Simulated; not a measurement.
# N4Al8C3, PBE: a self-consistent calculation at fixed positions

Program: an electronic-structure code (development build), plane waves with its own PAW datasets. The cell is strained, with displaced atoms. It was generated, and needn't be a real material.

## Input

Lengths are in Å, energies in eV and positions fractional. Keys for the starting density, mixing and convergence are left out.

```yaml
crystal:
  lattice:
    - [3.141655, 0.013907, -0.007704]
    - [-1.558783, 2.706502, 0.000133]
    - [-0.05207, -1.833516, 18.016854]
  atoms:
    - { symbol: "N", position: [0.074737, 0.204358, 0.298985] }
    - { symbol: "N", position: [0.934534, 0.869915, 0.704131] }
    - { symbol: Al, position: [0.150936, 0.330942, 0.450923] }
    - { symbol: Al, position: [0.872354, 0.718691, 0.551609] }
    - { symbol: "N", position: [0.75789, 0.501388, 0.168108] }
    - { symbol: "N", position: [0.251916, 0.520906, 0.839997] }
    - { symbol: Al, position: [0.775428, 0.545113, 0.331279] }
    - { symbol: Al, position: [0.228902, 0.454364, 0.675688] }
    - { symbol: C, position: [0.805884, 0.62423, 0.439176] }
    - { symbol: C, position: [0.190498, 0.380657, 0.558902] }
    - { symbol: Al, position: [0.69576, 0.358674, 0.055843] }
    - { symbol: Al, position: [0.324587, 0.59587, 0.943249] }
    - { symbol: Al, position: [0.06947, 0.107936, 0.186867] }
    - { symbol: Al, position: [0.912382, 0.879149, 0.811905] }
    - { symbol: C, position: [0.989664, 0.960369, 0.997238] }
kpoints:
  mp_grid: { grid: [7, 7, 1], shift: [0.5, 0.0, 0.0] }
magnetization:
  spin_polarized: false
scf:
  occupations: { method: fermi_dirac }
  lower_state_search: "off"
hamiltonian:
  pseudopotentials: { kind: paw }
  xc: pbe
basis:
  ecutwfc: 420
```

## Result

- Free energy: -6594.9910 eV per cell, -439.6661 eV per atom (its zero depends on the PAW datasets)
- Energy extrapolated to zero smearing: -6594.9424 eV per cell
- Valence electrons: 56
- k-points at the start of the run: 25
- Spin: not polarised

Electrons near each atom are the smooth valence density's integral over a sphere (radii in Å: N 1.02, Al 1.40, C 1.06). The spheres may overlap, only waves up to 11 Å⁻¹ are summed, and the values aren't ionic charges.

| Atom | Electrons |
|---|---|
| N 1 | 5.12 |
| N 2 | 5.18 |
| Al 3 | 4.02 |
| Al 4 | 3.96 |
| N 5 | 5.17 |
| N 6 | 5.20 |
| Al 7 | 3.43 |
| Al 8 | 3.42 |
| C 9 | 4.40 |
| C 10 | 4.38 |
| Al 11 | 2.75 |
| Al 12 | 3.10 |
| Al 13 | 3.68 |
| Al 14 | 3.47 |
| C 15 | 4.05 |

Long-wave Fourier components of the smooth valence density, as its integral over the cell times exp(-iG·r), in electrons:

| h k l | d, Å | Re | Im |
|---|---|---|---|
| 0 0 1 | 18.014 | -1.89 | 0.03 |
| 0 0 2 | 9.007 | -1.52 | 0.66 |
| 0 0 3 | 6.005 | -1.57 | 0.46 |
| 0 0 4 | 4.503 | 2.54 | 0.63 |
| 0 0 5 | 3.603 | 0.44 | 0.44 |
| 0 0 6 | 3.002 | 8.45 | -1.09 |
| 1 0 0 | 2.725 | 10.9 | -0.01 |
| 1 0 -1 | 2.717 | -6.41 | 0.14 |
| 0 1 -1 | 2.710 | 6.20 | -0.47 |
| 1 -1 0 | 2.705 | 9.56 | 0.83 |
| 0 1 0 | 2.699 | -5.37 | 0.34 |
| 1 -1 1 | 2.694 | -5.64 | -0.02 |
| 1 0 1 | 2.672 | 3.36 | 0.06 |
| 0 1 -2 | 2.662 | -0.66 | 1.77 |

This state isn't known to be the ground state.
